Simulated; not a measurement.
# Pd2SnHf, PBE: a self-consistent calculation at fixed positions

Program: an electronic-structure code (development build), plane waves with its own PAW datasets. The cell is a known structure type with other elements put in, at an estimated volume. It was generated, and needn't be a real material.

## Input

Lengths are in Å, energies in eV and positions fractional. Keys for the starting density, mixing and convergence are left out.

```yaml
crystal:
  lattice:
    - [0.0, 3.298641, 3.298641]
    - [3.298641, 0.0, 3.298641]
    - [3.298641, 3.298641, 0.0]
  atoms:
    - { symbol: Pd, position: [0.25, 0.25, 0.25] }
    - { symbol: Pd, position: [0.75, 0.75, 0.75] }
    - { symbol: Sn, position: [0.0, 0.0, 0.0] }
    - { symbol: Hf, position: [0.5, 0.5, 0.5] }
kpoints:
  mp_grid: { grid: [5, 5, 5], shift: [0.0, 0.0, 0.0] }
magnetization:
  spin_polarized: false
scf:
  occupations: { method: fermi_dirac }
  lower_state_search: "off"
hamiltonian:
  pseudopotentials: { kind: paw }
  xc: pbe
basis:
  ecutwfc: 420
```

## Result

- Free energy: -35694.0540 eV per cell, -8923.5135 eV per atom (its zero depends on the PAW datasets)
- Energy extrapolated to zero smearing: -35694.0341 eV per cell
- Valence electrons: 76
- k-points at the start of the run: 10
- Spin: not polarised

Electrons near each atom are the smooth valence density's integral over a sphere (radii in Å: Pd 1.40, Sn 1.40, Hf 1.40). The spheres may overlap, only waves up to 11 Å⁻¹ are summed, and the values aren't ionic charges.

| Atom | Electrons |
|---|---|
| Pd 1 | 17.43 |
| Pd 2 | 17.43 |
| Sn 3 | 12.36 |
| Hf 4 | 23.91 |

Long-wave Fourier components of the smooth valence density, as its integral over the cell times exp(-iG·r), in electrons:

| h k l | d, Å | Re | Im |
|---|---|---|---|
| 0 0 1 | 3.809 | -10.1 | 0.00 |
| 0 1 0 | 3.809 | -10.1 | 0.00 |
| 1 0 0 | 3.809 | -10.1 | 0.00 |
| 1 1 1 | 3.809 | -10.1 | 0.00 |
| 0 1 1 | 3.299 | 2.13 | 0.00 |
| 1 0 1 | 3.299 | 2.13 | 0.00 |
| 1 1 0 | 3.299 | 2.13 | 0.00 |
| 0 1 -1 | 2.333 | 38.7 | 0.00 |
| 1 0 -1 | 2.333 | 38.7 | 0.00 |
| 1 1 2 | 2.333 | 38.7 | 0.00 |
| 1 2 1 | 2.333 | 38.7 | 0.00 |
| 1 -1 0 | 2.333 | 38.7 | 0.00 |
| 2 1 1 | 2.333 | 38.7 | 0.00 |
| 1 1 -1 | 1.989 | -6.87 | 0.00 |

This state isn't known to be the ground state.
